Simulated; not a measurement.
# Sc3Ge3AlP, a composed functional: a self-consistent calculation at fixed positions

Program: an electronic-structure code (development build), plane waves with its own PAW datasets. The cell is a stack of two films. It was generated, and needn't be a real material.

## Input

Lengths are in Å, energies in eV and positions fractional. Keys for the starting density, mixing and convergence are left out.

```yaml
crystal:
  lattice:
    - [3.801184, 0.099223, -0.059637]
    - [1.986522, 3.294899, -0.000453]
    - [-0.190604, 0.108375, 11.652671]
  atoms:
    - { symbol: Sc, position: [0.479175, 0.905487, 0.051838] }
    - { symbol: Sc, position: [0.908395, 0.231031, 0.28702] }
    - { symbol: Sc, position: [0.151817, 0.589268, 0.522164] }
    - { symbol: Ge, position: [0.223401, 0.555912, 0.170663] }
    - { symbol: Ge, position: [0.519127, 0.903507, 0.403172] }
    - { symbol: Ge, position: [0.910261, 0.188551, 0.629446] }
    - { symbol: Al, position: [0.591227, 0.900583, 0.804218] }
    - { symbol: P, position: [0.942672, 0.265979, 0.866358] }
kpoints:
  mp_grid: { grid: [6, 6, 2], shift: [0.0, 0.5, 0.5] }
magnetization:
  spin_polarized: false
scf:
  occupations: { method: fermi_dirac }
  lower_state_search: "off"
hamiltonian:
  pseudopotentials: { kind: paw }
  xc: { exchange: { pbe: 0.41, rpw86: 0.59 }, correlation: lyp }
basis:
  ecutwfc: 420
```

## Result

- Free energy: -20695.0633 eV per cell, -2586.8829 eV per atom (its zero depends on the PAW datasets)
- Energy extrapolated to zero smearing: -20695.0090 eV per cell
- Valence electrons: 83
- k-points at the start of the run: 36
- Spin: not polarised

Electrons near each atom are the smooth valence density's integral over a sphere (radii in Å: Sc 1.40, Ge 1.40, Al 1.40, P 1.39). The spheres may overlap, only waves up to 11 Å⁻¹ are summed, and the values aren't ionic charges.

| Atom | Electrons |
|---|---|
| Sc 1 | 9.74 |
| Sc 2 | 10.06 |
| Sc 3 | 10.10 |
| Ge 4 | 13.47 |
| Ge 5 | 13.47 |
| Ge 6 | 13.13 |
| Al 7 | 2.46 |
| P 8 | 4.90 |

Long-wave Fourier components of the smooth valence density, as its integral over the cell times exp(-iG·r), in electrons:

| h k l | d, Å | Re | Im |
|---|---|---|---|
| 0 0 1 | 11.647 | -12.9 | -16.0 |
| 0 0 2 | 5.823 | 2.88 | -10.3 |
| 0 0 3 | 3.882 | -0.95 | 0.95 |
| 1 1 0 | 3.354 | -0.23 | -5.91 |
| 0 1 0 | 3.241 | 3.57 | -1.17 |
| 1 1 -1 | 3.239 | -7.08 | -5.01 |
| 1 1 1 | 3.207 | 1.85 | 8.13 |
| 1 0 0 | 3.202 | 4.57 | -5.09 |
| 0 1 1 | 3.139 | 5.15 | 6.84 |
| 1 0 -1 | 3.118 | 1.75 | -13.6 |
| 0 1 -1 | 3.107 | -11.7 | 0.23 |
| 1 0 1 | 3.059 | -15.5 | 3.32 |
| 1 1 -2 | 2.930 | -21.5 | 13.3 |
| 0 0 4 | 2.912 | -11.9 | 0.97 |

This state isn't known to be the ground state.
